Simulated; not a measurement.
# Si2Bi6, PBE: a self-consistent calculation at fixed positions

Program: an electronic-structure code (development build), plane waves with its own PAW datasets. The cell is disordered. It was generated, and needn't be a real material.

## Input

Lengths are in Å, energies in eV and positions fractional. Keys for the starting density, mixing and convergence are left out.

```yaml
crystal:
  lattice:
    - [6.357463, 0.798107, 1.011982]
    - [0.589074, 6.218406, -0.874721]
    - [1.282817, 0.555584, 6.011026]
  atoms:
    - { symbol: Si, position: [0.297357, 0.648004, 0.945073] }
    - { symbol: Si, position: [0.691986, 0.217796, 0.121262] }
    - { symbol: Bi, position: [0.86421, 0.5107, 0.366255] }
    - { symbol: Bi, position: [0.264675, 0.081295, 0.17137] }
    - { symbol: Bi, position: [0.121387, 0.029564, 0.721686] }
    - { symbol: Bi, position: [0.655722, 0.016089, 0.559327] }
    - { symbol: Bi, position: [0.31093, 0.540694, 0.467877] }
    - { symbol: Bi, position: [0.734562, 0.720607, 0.951018] }
kpoints:
  mp_grid: { grid: [3, 3, 3], shift: [0.0, 0.0, 0.5] }
magnetization:
  spin_polarized: false
scf:
  occupations: { method: fermi_dirac }
  lower_state_search: "off"
hamiltonian:
  pseudopotentials: { kind: paw }
  xc: pbe
basis:
  ecutwfc: 420
```

## Result

- Free energy: -75647.5216 eV per cell, -9455.9402 eV per atom (its zero depends on the PAW datasets)
- Energy extrapolated to zero smearing: -75647.4347 eV per cell
- Valence electrons: 98
- k-points at the start of the run: 14
- Spin: not polarised

Electrons near each atom are the smooth valence density's integral over a sphere (radii in Å: Si 1.40, Bi 1.40). The spheres may overlap, only waves up to 11 Å⁻¹ are summed, and the values aren't ionic charges.

| Atom | Electrons |
|---|---|
| Si 1 | 2.90 |
| Si 2 | 2.99 |
| Bi 3 | 12.80 |
| Bi 4 | 12.80 |
| Bi 5 | 12.81 |
| Bi 6 | 12.78 |
| Bi 7 | 12.78 |
| Bi 8 | 12.77 |

Long-wave Fourier components of the smooth valence density, as its integral over the cell times exp(-iG·r), in electrons:

| h k l | d, Å | Re | Im |
|---|---|---|---|
| 0 1 0 | 6.156 | 7.65 | 6.10 |
| 1 0 0 | 5.892 | 1.33 | -0.49 |
| 0 0 1 | 5.709 | -11.6 | -3.10 |
| 1 0 1 | 5.202 | -1.70 | 4.21 |
| 1 1 0 | 4.807 | -13.0 | -8.45 |
| 0 1 -1 | 4.427 | 13.7 | -8.93 |
| 1 1 1 | 4.171 | -11.9 | -5.66 |
| 0 1 1 | 3.980 | 0.89 | 19.4 |
| 1 -1 0 | 3.860 | 8.20 | -4.59 |
| 1 -1 1 | 3.801 | 6.38 | -4.03 |
| 1 0 -1 | 3.492 | 3.27 | 0.25 |
| 1 1 -1 | 3.325 | -2.11 | -21.9 |
| 2 0 1 | 3.149 | 15.6 | 2.98 |
| 0 2 0 | 3.078 | 25.8 | -20.8 |

This state isn't known to be the ground state.
